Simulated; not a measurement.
# VF6Cs2Tl, PBE with spin-orbit coupling: a self-consistent calculation at fixed positions

Program: an electronic-structure code (development build), plane waves with its own PAW datasets. The cell is strained, with displaced atoms. It was generated, and needn't be a real material.

## Input

Lengths are in Å, energies in eV and positions fractional. Keys for the starting density, mixing and convergence are left out.

```yaml
crystal:
  lattice:
    - [-0.01094, 4.533664, 4.67273]
    - [4.782722, -0.070278, 4.732068]
    - [4.68011, 4.49039, 0.032334]
  atoms:
    - { symbol: V, position: [0.994374, 0.013211, 0.99868] }
    - { symbol: F, position: [0.804074, 0.207964, 0.213752] }
    - { symbol: F, position: [0.209996, 0.791587, 0.203443] }
    - { symbol: F, position: [0.227299, 0.778357, 0.788631] }
    - { symbol: F, position: [0.789329, 0.204645, 0.796252] }
    - { symbol: F, position: [0.220471, 0.207188, 0.785315] }
    - { symbol: F, position: [0.793841, 0.795358, 0.206164] }
    - { symbol: Cs, position: [0.246879, 0.247024, 0.250901] }
    - { symbol: Cs, position: [0.74876, 0.755758, 0.74133] }
    - { symbol: Tl, position: [0.498531, 0.491827, 0.501833] }
kpoints:
  mp_grid: { grid: [4, 4, 4], shift: [0.5, 0.5, 0.0] }
magnetization:
  noncollinear: true
  spin_orbit: true
scf:
  occupations: { method: fermi_dirac, width: 0.024 }
hamiltonian:
  pseudopotentials: { kind: paw_fr }
  xc: pbe
basis:
  ecutwfc: 420
```

## Result

- Free energy: -30601.3879 eV per cell, -3060.1388 eV per atom (its zero depends on the PAW datasets)
- Energy extrapolated to zero smearing: -30601.3530 eV per cell
- Valence electrons: 86
- k-points at the start of the run: 32
- Spin: spinor wavefunctions, with every site's spin moment under 0.01 μB

Electrons near each atom are the smooth valence density's integral over a sphere (radii in Å: V 1.40, F 0.96, Cs 1.40, Tl 1.40). The spheres may overlap, only waves up to 11 Å⁻¹ are summed, and the values aren't ionic charges.

| Atom | Electrons |
|---|---|
| V 1 | 12.95 |
| F 2 | 6.70 |
| F 3 | 6.71 |
| F 4 | 6.67 |
| F 5 | 6.73 |
| F 6 | 6.70 |
| F 7 | 6.69 |
| Cs 8 | 6.69 |
| Cs 9 | 6.69 |
| Tl 10 | 11.15 |

Long-wave Fourier components of the smooth valence density, as its integral over the cell times exp(-iG·r), in electrons:

| h k l | d, Å | Re | Im |
|---|---|---|---|
| 0 1 0 | 5.463 | 10.9 | -1.22 |
| 1 0 0 | 5.373 | 9.99 | -0.20 |
| 1 1 1 | 5.353 | 10.2 | -1.12 |
| 0 0 1 | 5.307 | 10.3 | 0.26 |
| 0 1 1 | 4.735 | 23.2 | -0.55 |
| 1 1 0 | 4.686 | 23.5 | 0.10 |
| 1 0 1 | 4.546 | 23.7 | -1.63 |
| 1 2 1 | 3.363 | 14.8 | 0.72 |
| 1 -1 0 | 3.320 | 14.8 | 2.00 |
| 1 0 -1 | 3.299 | 14.5 | 1.99 |
| 0 1 -1 | 3.272 | 15.0 | 0.28 |
| 2 1 1 | 3.254 | 14.4 | -0.61 |
| 1 1 2 | 3.240 | 14.5 | 0.97 |
| 0 2 1 | 2.878 | 0.34 | -2.32 |

A later search on this cell and these settings reached a state 105 meV per atom lower, so the state above isn't the ground state.
